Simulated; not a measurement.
# La2PdAs4, PBE: a self-consistent calculation at fixed positions

Program: an electronic-structure code (development build), plane waves with its own PAW datasets. The cell is a known structure type with other elements put in, then strained and with its atoms displaced. It was generated, and needn't be a real material.

## Input

Lengths are in Å, energies in eV and positions fractional. Keys for the starting density, mixing and convergence are left out.

```yaml
crystal:
  lattice:
    - [-0.041014, 4.682677, -0.026964]
    - [4.622445, -0.041014, -0.02581]
    - [2.330879, 2.362791, -7.423417]
  atoms:
    - { symbol: La, position: [0.350276, 0.343541, 0.307514] }
    - { symbol: La, position: [0.639595, 0.645849, 0.707221] }
    - { symbol: Pd, position: [0.996038, 0.995583, 0.00152], spin: 1.0 }
    - { symbol: As, position: [0.491123, 0.996461, 0.002434] }
    - { symbol: As, position: [0.991431, 0.505929, 0.997813] }
    - { symbol: As, position: [0.748869, 0.238039, 0.504296] }
    - { symbol: As, position: [0.233235, 0.749133, 0.502952] }
kpoints:
  mp_grid: { grid: [4, 4, 3], shift: [0.0, 0.5, 0.0] }
magnetization:
  spin_polarized: true
scf:
  occupations: { method: fermi_dirac }
hamiltonian:
  pseudopotentials: { kind: paw }
  xc: pbe
basis:
  ecutwfc: 420
```

## Result

- Free energy: -38900.2194 eV per cell, -5557.1742 eV per atom (its zero depends on the PAW datasets)
- Energy extrapolated to zero smearing: -38900.1350 eV per cell
- Valence electrons: 100
- k-points at the start of the run: 24
- Spin: collinear, with every site's spin moment under 0.01 μB

Electrons near each atom are the smooth valence density's integral over a sphere (radii in Å: La 1.40, Pd 1.40, As 1.40). The spheres may overlap, only waves up to 11 Å⁻¹ are summed, and the values aren't ionic charges.

| Atom | Electrons |
|---|---|
| La 1 | 8.43 |
| La 2 | 8.42 |
| Pd 3 | 17.69 |
| As 4 | 14.27 |
| As 5 | 14.31 |
| As 6 | 14.28 |
| As 7 | 14.27 |

Long-wave Fourier components of the smooth valence density, as its integral over the cell times exp(-iG·r), in electrons:

| h k l | d, Å | Re | Im |
|---|---|---|---|
| 0 0 1 | 7.396 | 10.9 | 0.71 |
| 1 0 1 | 4.479 | 5.78 | 0.62 |
| 1 0 0 | 4.449 | 7.60 | 0.15 |
| 0 1 1 | 4.426 | 5.96 | 0.73 |
| 0 1 0 | 4.397 | 7.74 | 0.91 |
| 0 0 2 | 3.698 | 49.9 | -0.50 |
| 1 0 2 | 3.415 | 23.4 | 0.11 |
| 0 1 2 | 3.391 | 22.5 | -0.44 |
| 1 0 -1 | 3.376 | 20.7 | 0.73 |
| 0 1 -1 | 3.353 | 20.8 | 2.10 |
| 1 -1 0 | 3.319 | -20.8 | -1.74 |
| 1 1 1 | 3.260 | -20.8 | -1.86 |
| 1 -1 1 | 3.028 | 8.94 | -1.40 |
| 1 -1 -1 | 3.028 | 9.57 | -0.53 |

This state isn't known to be the ground state.
